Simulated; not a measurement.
# AuCe, a composed functional: a self-consistent calculation at fixed positions

Program: an electronic-structure code (development build), plane waves with its own PAW datasets. The cell is a known structure type with other elements put in, at an estimated volume. It was generated, and needn't be a real material.

## Input

Lengths are in Å, energies in eV and positions fractional. Keys for the starting density, mixing and convergence are left out.

```yaml
crystal:
  lattice:
    - [3.666932, 0.0, 0.0]
    - [0.0, 3.666932, 0.0]
    - [0.0, 0.0, 3.666932]
  atoms:
    - { symbol: Au, position: [0.0, 0.0, 0.0] }
    - { symbol: Ce, position: [0.5, 0.5, 0.5], spin: 1.0 }
kpoints:
  mp_grid: { grid: [5, 5, 5], shift: [0, 0, 0] }
magnetization:
  spin_polarized: true
scf:
  occupations: { method: fermi_dirac }
hamiltonian:
  pseudopotentials: { kind: paw }
  xc: { exchange: pbe, correlation: pbe, exx: { coeff: 0.309 } }
basis:
  ecutwfc: 420
```

## Result

- Free energy: -19729.3868 eV per cell, -9864.6934 eV per atom (its zero depends on the PAW datasets)
- Energy extrapolated to zero smearing: -19729.3834 eV per cell
- Valence electrons: 31
- k-points at the start of the run: 10
- Spin: collinear
- Total spin moment of the cell: about 1.1 μB

Electrons near each atom are the smooth valence density's integral over a sphere (radii in Å: Au 1.40, Ce 1.40). The spheres may overlap, only waves up to 11 Å⁻¹ are summed, and the values aren't ionic charges. The spin moments are the program's own, from other spheres that don't overlap.

| Atom | Electrons | Spin moment, μB |
|---|---|---|
| Au 1 | 17.96 | 0.01 |
| Ce 2 | 9.26 | 1.01 |

Long-wave Fourier components of the smooth valence density, as the integral over the cell of the density times exp(-iG·r), in electrons:

| h k l | d, Å | Re | Im |
|---|---|---|---|
| 0 0 1 | 3.667 | 7.66 | 0.00 |
| 0 1 0 | 3.667 | 7.66 | 0.00 |
| 1 0 0 | 3.667 | 7.66 | 0.00 |
| 0 1 1 | 2.593 | 13.5 | 0.00 |
| 0 1 -1 | 2.593 | 13.5 | 0.00 |
| 1 0 1 | 2.593 | 13.5 | 0.00 |
| 1 0 -1 | 2.593 | 13.5 | 0.00 |
| 1 1 0 | 2.593 | 13.5 | 0.00 |
| 1 -1 0 | 2.593 | 13.5 | 0.00 |
| 1 1 1 | 2.117 | 5.60 | 0.00 |
| 1 1 -1 | 2.117 | 5.60 | 0.00 |
| 1 -1 1 | 2.117 | 5.57 | 0.00 |
| 1 -1 -1 | 2.117 | 5.60 | 0.00 |
| 0 0 2 | 1.833 | 6.93 | 0.00 |

This state isn't known to be the ground state. A hybrid can settle in a wrong state on a partly filled d or f shell, so these values are doubtful.
